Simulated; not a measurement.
# SbSi2Co2, PBE +U: a self-consistent calculation at fixed positions

Program: an electronic-structure code (development build), plane waves with its own PAW datasets. The cell is a known structure type with other elements put in, at an estimated volume. It was generated, and needn't be a real material.

## Input

Lengths are in Å, energies in eV and positions fractional. Keys for the starting density, mixing and convergence are left out.

```yaml
crystal:
  lattice:
    - [0.0, 3.97393, 0.0]
    - [3.97393, 0.0, 0.0]
    - [1.986965, 1.986965, -4.984721]
  atoms:
    - { symbol: Sb, position: [0.0, 0.0, 0.0] }
    - { symbol: Si, position: [0.38, 0.38, 0.24] }
    - { symbol: Si, position: [0.62, 0.62, 0.76] }
    - { symbol: Co, position: [0.75, 0.25, 0.5] }
    - { symbol: Co, position: [0.25, 0.75, 0.5] }
kpoints:
  mp_grid: { grid: [5, 5, 4], shift: [0.0, 0.0, 0.0] }
magnetization:
  spin_polarized: false
scf:
  occupations: { method: fermi_dirac }
  lower_state_search: "off"
hamiltonian:
  pseudopotentials: { kind: paw }
  xc: pbe
  hubbard:
    projectors: all-electron-ortho-atomic
    sites: [{ species: Co, l: d, u_eff: 6.47 }]
basis:
  ecutwfc: 420
```

## Result

- Free energy: -17999.1139 eV per cell, -3599.8228 eV per atom (its zero depends on the PAW datasets)
- Energy extrapolated to zero smearing: -17999.0781 eV per cell
- Valence electrons: 57
- k-points at the start of the run: 33
- Spin: not polarised

Electrons near each atom are the smooth valence density's integral over a sphere (radii in Å: Sb 1.40, Si 1.40, Co 1.39). The spheres may overlap, only waves up to 11 Å⁻¹ are summed, and the values aren't ionic charges.

| Atom | Electrons |
|---|---|
| Sb 1 | 12.88 |
| Si 2 | 3.53 |
| Si 3 | 3.53 |
| Co 4 | 16.84 |
| Co 5 | 16.84 |

Eigenvalues of the Hubbard occupation matrices (for one spin):

- Co 4 3d: 0.57 0.86 0.86 0.89 0.91
- Co 5 3d: 0.57 0.86 0.86 0.89 0.91

Long-wave Fourier components of the smooth valence density, as its integral over the cell times exp(-iG·r), in electrons:

| h k l | d, Å | Re | Im |
|---|---|---|---|
| 0 0 1 | 4.985 | -18.1 | 0.00 |
| 0 1 0 | 3.692 | 7.76 | 0.00 |
| 0 1 1 | 3.692 | 7.76 | 0.00 |
| 1 0 0 | 3.692 | 7.76 | 0.00 |
| 1 0 1 | 3.692 | 7.76 | 0.00 |
| 1 1 1 | 2.810 | -14.5 | 0.00 |
| 1 -1 0 | 2.810 | -14.5 | 0.00 |
| 0 1 2 | 2.549 | 8.29 | 0.00 |
| 0 1 -1 | 2.549 | 8.29 | 0.00 |
| 1 0 2 | 2.549 | 8.29 | 0.00 |
| 1 0 -1 | 2.549 | 8.29 | 0.00 |
| 0 0 2 | 2.492 | 29.2 | 0.00 |
| 1 1 0 | 2.448 | 29.9 | 0.00 |
| 1 1 2 | 2.448 | 29.9 | 0.00 |

This state isn't known to be the ground state.
